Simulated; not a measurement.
# La2Ni4, a composed functional: a self-consistent calculation at fixed positions

Program: an electronic-structure code (development build), plane waves with its own PAW datasets. The cell is a known structure type with other elements put in, at an estimated volume. It was generated, and needn't be a real material.

## Input

Lengths are in Å, energies in eV and positions fractional. Keys for the starting density, mixing and convergence are left out.

```yaml
crystal:
  lattice:
    - [0.0, 3.710381, 3.710381]
    - [3.710381, 0.0, 3.710381]
    - [3.710381, 3.710381, 0.0]
  atoms:
    - { symbol: La, position: [0.0, 0.0, 0.0] }
    - { symbol: La, position: [0.25, 0.25, 0.25] }
    - { symbol: Ni, position: [0.625, 0.625, 0.625] }
    - { symbol: Ni, position: [0.125, 0.625, 0.625] }
    - { symbol: Ni, position: [0.625, 0.625, 0.125] }
    - { symbol: Ni, position: [0.625, 0.125, 0.625] }
kpoints:
  mp_grid: { grid: [3, 3, 3], shift: [0, 0, 0] }
magnetization:
  spin_polarized: false
scf:
  occupations: { method: fermi_dirac, width: 0.0418 }
hamiltonian:
  pseudopotentials: { kind: paw }
  xc:
    exchange: pbe
    correlation: pbe
    exx: { coeff: 0.138, omega: 0.24 }
basis:
  ecutwfc: 420
```

## Result

The hybrid ran on the mesh above. Its free energy and density were then corrected to a 4×4×4 mesh, by adding the change that a PBE run showed between the two meshes.

- Free energy: -35860.8380 eV per cell, -5976.8063 eV per atom (its zero depends on the PAW datasets)
- Valence electrons: 94
- k-points at the start of the run: 4
- Spin: not polarised

Electrons near each atom are the smooth valence density's integral over a sphere (radii in Å: La 1.40, Ni 1.38). The spheres may overlap, only waves up to 11 Å⁻¹ are summed, and the values aren't ionic charges.

| Atom | Electrons |
|---|---|
| La 1 | 8.40 |
| La 2 | 8.40 |
| Ni 3 | 17.61 |
| Ni 4 | 17.61 |
| Ni 5 | 17.61 |
| Ni 6 | 17.61 |

Long-wave Fourier components of the smooth valence density, as its integral over the cell times exp(-iG·r), in electrons:

| h k l | d, Å | Re | Im |
|---|---|---|---|
| 0 0 1 | 4.284 | -15.7 | 15.7 |
| 0 1 0 | 4.284 | -15.7 | 15.7 |
| 1 0 0 | 4.284 | -15.7 | 15.7 |
| 1 1 1 | 4.284 | -15.7 | -15.7 |
| 0 1 -1 | 2.624 | 6.07 | 0.00 |
| 1 0 -1 | 2.624 | 6.07 | 0.00 |
| 1 1 2 | 2.624 | 6.07 | 0.00 |
| 1 -1 0 | 2.624 | 6.07 | 0.00 |
| 1 2 1 | 2.624 | 6.07 | 0.00 |
| 2 1 1 | 2.624 | 6.07 | 0.00 |
| 0 1 2 | 2.237 | 18.2 | 18.2 |
| 0 2 1 | 2.237 | 18.2 | 18.2 |
| 1 0 2 | 2.237 | 18.2 | 18.2 |
| 1 1 -1 | 2.237 | 18.2 | -18.2 |

This state isn't known to be the ground state.
